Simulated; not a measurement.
# Pd2Sb4, PBE: a self-consistent calculation at fixed positions

Program: an electronic-structure code (development build), plane waves with its own PAW datasets. The cell is a known structure type with other elements put in, then strained and with its atoms displaced. It was generated, and needn't be a real material.

## Input

Lengths are in Å, energies in eV and positions fractional. Keys for the starting density, mixing and convergence are left out.

```yaml
crystal:
  lattice:
    - [5.722313, -0.003661, 0.008054]
    - [-0.004128, 6.45357, 0.00625]
    - [0.004346, 0.002991, 3.088091]
  atoms:
    - { symbol: Pd, position: [0.015223, 0.006042, 0.012327] }
    - { symbol: Pd, position: [0.506432, 0.502632, 0.502589] }
    - { symbol: Sb, position: [0.170399, 0.35346, 0.979601] }
    - { symbol: Sb, position: [0.82767, 0.649871, 0.958742] }
    - { symbol: Sb, position: [0.690715, 0.149749, 0.482018] }
    - { symbol: Sb, position: [0.316235, 0.854968, 0.518297] }
kpoints:
  mp_grid: { grid: [3, 3, 6], shift: [0.0, 0.0, 0.5] }
magnetization:
  spin_polarized: false
scf:
  occupations: { method: fermi_dirac, width: 0.0536 }
  lower_state_search: "off"
hamiltonian:
  pseudopotentials: { kind: paw }
  xc: pbe
basis:
  ecutwfc: 420
```

## Result

- Free energy: -39882.4662 eV per cell, -6647.0777 eV per atom (its zero depends on the PAW datasets)
- Energy extrapolated to zero smearing: -39882.4480 eV per cell
- Valence electrons: 96
- k-points at the start of the run: 27
- Spin: not polarised

Electrons near each atom are the smooth valence density's integral over a sphere (radii in Å: Pd 1.40, Sb 1.40). The spheres may overlap, only waves up to 11 Å⁻¹ are summed, and the values aren't ionic charges.

| Atom | Electrons |
|---|---|
| Pd 1 | 17.96 |
| Pd 2 | 17.79 |
| Sb 3 | 13.40 |
| Sb 4 | 13.38 |
| Sb 5 | 13.35 |
| Sb 6 | 13.40 |

Long-wave Fourier components of the smooth valence density, as its integral over the cell times exp(-iG·r), in electrons:

| h k l | d, Å | Re | Im |
|---|---|---|---|
| 0 1 0 | 6.454 | 0.09 | -0.42 |
| 1 0 0 | 5.722 | 2.20 | -0.59 |
| 1 -1 0 | 4.284 | 16.5 | -0.87 |
| 1 1 0 | 4.279 | 17.8 | -3.06 |
| 0 2 0 | 3.227 | 14.0 | -1.08 |
| 0 0 1 | 3.088 | -0.31 | 2.78 |
| 2 0 0 | 2.861 | 0.82 | -2.65 |
| 1 -2 0 | 2.812 | -29.4 | -0.68 |
| 1 2 0 | 2.809 | 28.3 | -2.11 |
| 0 1 1 | 2.788 | -0.24 | -3.43 |
| 0 1 -1 | 2.784 | 4.60 | 2.39 |
| 1 0 1 | 2.721 | 35.8 | -1.31 |
| 1 0 -1 | 2.714 | 34.4 | -2.15 |
| 2 -1 0 | 2.617 | 17.9 | -0.64 |

This state isn't known to be the ground state.
